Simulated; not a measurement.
# HoS2Nb, PBE: a self-consistent calculation at fixed positions

Program: an electronic-structure code (development build), plane waves with its own PAW datasets. The cell is a known structure type with other elements put in, then strained and with its atoms displaced. It was generated, and needn't be a real material.

## Input

Lengths are in Å, energies in eV and positions fractional. Keys for the starting density, mixing and convergence are left out.

```yaml
crystal:
  lattice:
    - [1.821261, 3.251941, 0.070956]
    - [-1.843292, 3.26466, 0.091414]
    - [-0.031245, -1.995377, 6.820363]
  atoms:
    - { symbol: Ho, position: [0.491879, 0.505848, 0.510092], spin: 0.0 }
    - { symbol: S, position: [0.239615, 0.210048, 0.679126], spin: 0.6 }
    - { symbol: S, position: [0.779355, 0.766733, 0.308041], spin: 0.6 }
    - { symbol: Nb, position: [0.979086, 0.018627, 0.006603], spin: 3.0 }
kpoints:
  mp_grid: { grid: [6, 6, 3], shift: [0.5, 0.0, 0.0] }
magnetization:
  spin_polarized: true
scf:
  occupations: { method: cold, width: 0.0474 }
hamiltonian:
  pseudopotentials: { kind: paw }
  xc: pbe
basis:
  ecutwfc: 420
```

## Result

- Free energy: -17677.6710 eV per cell, -4419.4177 eV per atom (its zero depends on the PAW datasets)
- Energy extrapolated to zero smearing: -17677.6709 eV per cell
- Valence electrons: 46
- k-points at the start of the run: 54
- Spin: collinear
- Total spin moment of the cell: about -3.1 μB

Electrons near each atom are the smooth valence density's integral over a sphere (radii in Å: Ho 1.40, S 1.32, Nb 1.40). The spheres may overlap, only waves up to 11 Å⁻¹ are summed, and the values aren't ionic charges. The spin moments are the program's own, from other spheres that don't overlap.

| Atom | Electrons | Spin moment, μB |
|---|---|---|
| Ho 1 | 19.42 | -3.48 |
| S 2 | 5.62 | -0.01 |
| S 3 | 5.50 | -0.02 |
| Nb 4 | 10.83 | 0.33 |

Long-wave Fourier components of the smooth valence density, as its integral over the cell times exp(-iG·r), in electrons:

| h k l | d, Å | Re | Im |
|---|---|---|---|
| 0 0 1 | 6.868 | -11.7 | 0.57 |
| 0 0 2 | 3.434 | 18.0 | -2.91 |
| 1 1 -1 | 3.190 | -6.38 | -0.70 |
| 0 1 0 | 3.181 | -6.04 | -0.25 |
| 1 0 0 | 3.154 | -6.36 | 0.14 |
| 1 1 0 | 3.150 | 15.5 | 0.22 |
| 1 0 -1 | 3.030 | 15.0 | 3.28 |
| 0 1 -1 | 3.028 | 15.1 | -0.31 |
| 0 1 1 | 2.762 | 22.4 | -1.81 |
| 1 0 1 | 2.727 | 22.3 | 0.31 |
| 1 1 -2 | 2.691 | 21.9 | 2.07 |
| 1 1 1 | 2.619 | -3.78 | 0.57 |
| 1 0 -2 | 2.501 | -4.03 | -1.26 |
| 0 1 -2 | 2.487 | -4.17 | -1.23 |

This state isn't known to be the ground state. An open f shell has many self-consistent states, and a run often ends in a higher one.
